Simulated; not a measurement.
# Ni2C2O6, a composed functional: a self-consistent calculation at fixed positions

Program: an electronic-structure code (development build), plane waves with its own PAW datasets. The cell is a slab in vacuum. It was generated, and needn't be a real material.

## Input

Lengths are in Å, energies in eV and positions fractional. Keys for the starting density, mixing and convergence are left out.

```yaml
crystal:
  lattice:
    - [5.491775, 0.0, 0.0]
    - [-2.062503, 4.136957, 0.0]
    - [0.0, 0.0, 14.437287]
  atoms:
    - { symbol: Ni, position: [0.059689, 0.85927, 0.094678], spin: 2.0 }
    - { symbol: Ni, position: [0.650296, 0.136651, 0.223022], spin: 2.0 }
    - { symbol: C, position: [0.763872, 0.2228, 0.029948] }
    - { symbol: C, position: [0.360063, 0.485062, 0.164687] }
    - { symbol: O, position: [0.914103, 0.618814, 0.215497] }
    - { symbol: O, position: [0.744993, 0.462671, 0.022304] }
    - { symbol: O, position: [0.811269, 0.07043, 0.103517] }
    - { symbol: O, position: [0.393532, 0.658434, 0.227875] }
    - { symbol: O, position: [0.36466, 0.201302, 0.160796] }
    - { symbol: O, position: [0.306654, 0.582768, 0.08995] }
kpoints:
  mp_grid: { grid: [4, 4, 1], shift: [0.5, 0.5, 0.0] }
magnetization:
  spin_polarized: true
scf:
  occupations: { method: methfessel_paxton, width: 0.01 }
hamiltonian:
  pseudopotentials: { kind: paw }
  xc: { exchange: r2scan, correlation: pbe }
basis:
  ecutwfc: 500
```

## Result

- Free energy: -15594.7933 eV per cell, -1559.4793 eV per atom (its zero depends on the PAW datasets)
- Energy extrapolated to zero smearing: -15594.7933 eV per cell
- Valence electrons: 80
- k-points at the start of the run: 8
- Spin: collinear
- Total spin moment of the cell: about 4.0 μB

Electrons near each atom are the smooth valence density's integral over a sphere (radii in Å: Ni 1.38, C 1.06, O 0.95). The spheres may overlap, only waves up to 11 Å⁻¹ are summed, and the values aren't ionic charges. The spin moments are the program's own, from other spheres that don't overlap.

| Atom | Electrons | Spin moment, μB |
|---|---|---|
| Ni 1 | 17.36 | 1.63 |
| Ni 2 | 17.38 | 1.58 |
| C 3 | 5.24 | -0.14 |
| C 4 | 6.47 | 0.00 |
| O 5 | 5.42 | 0.92 |
| O 6 | 6.08 | -0.06 |
| O 7 | 5.89 | -0.02 |
| O 8 | 6.18 | 0.05 |
| O 9 | 6.01 | 0.09 |
| O 10 | 6.04 | 0.06 |

Long-wave Fourier components of the smooth valence density, as the integral over the cell of the density times exp(-iG·r), in electrons:

| h k l | d, Å | Re | Im |
|---|---|---|---|
| 0 0 1 | 14.437 | 44.3 | -55.7 |
| 0 0 2 | 7.219 | -11.8 | -47.0 |
| 1 0 0 | 4.915 | 0.48 | 8.23 |
| 0 0 3 | 4.812 | -20.0 | -7.25 |
| 1 0 1 | 4.653 | 12.7 | 7.00 |
| 1 0 -1 | 4.653 | 3.28 | -2.76 |
| 1 -1 0 | 4.228 | -12.6 | -9.39 |
| 0 1 0 | 4.137 | 7.10 | -0.39 |
| 1 0 2 | 4.063 | 11.8 | -9.93 |
| 1 0 -2 | 4.063 | 18.9 | 3.00 |
| 1 -1 1 | 4.058 | -4.67 | 2.33 |
| 1 -1 -1 | 4.058 | 2.11 | -20.5 |
| 0 1 1 | 3.977 | 1.38 | -4.34 |
| 0 1 -1 | 3.977 | 4.99 | 10.2 |

This state isn't known to be the ground state.
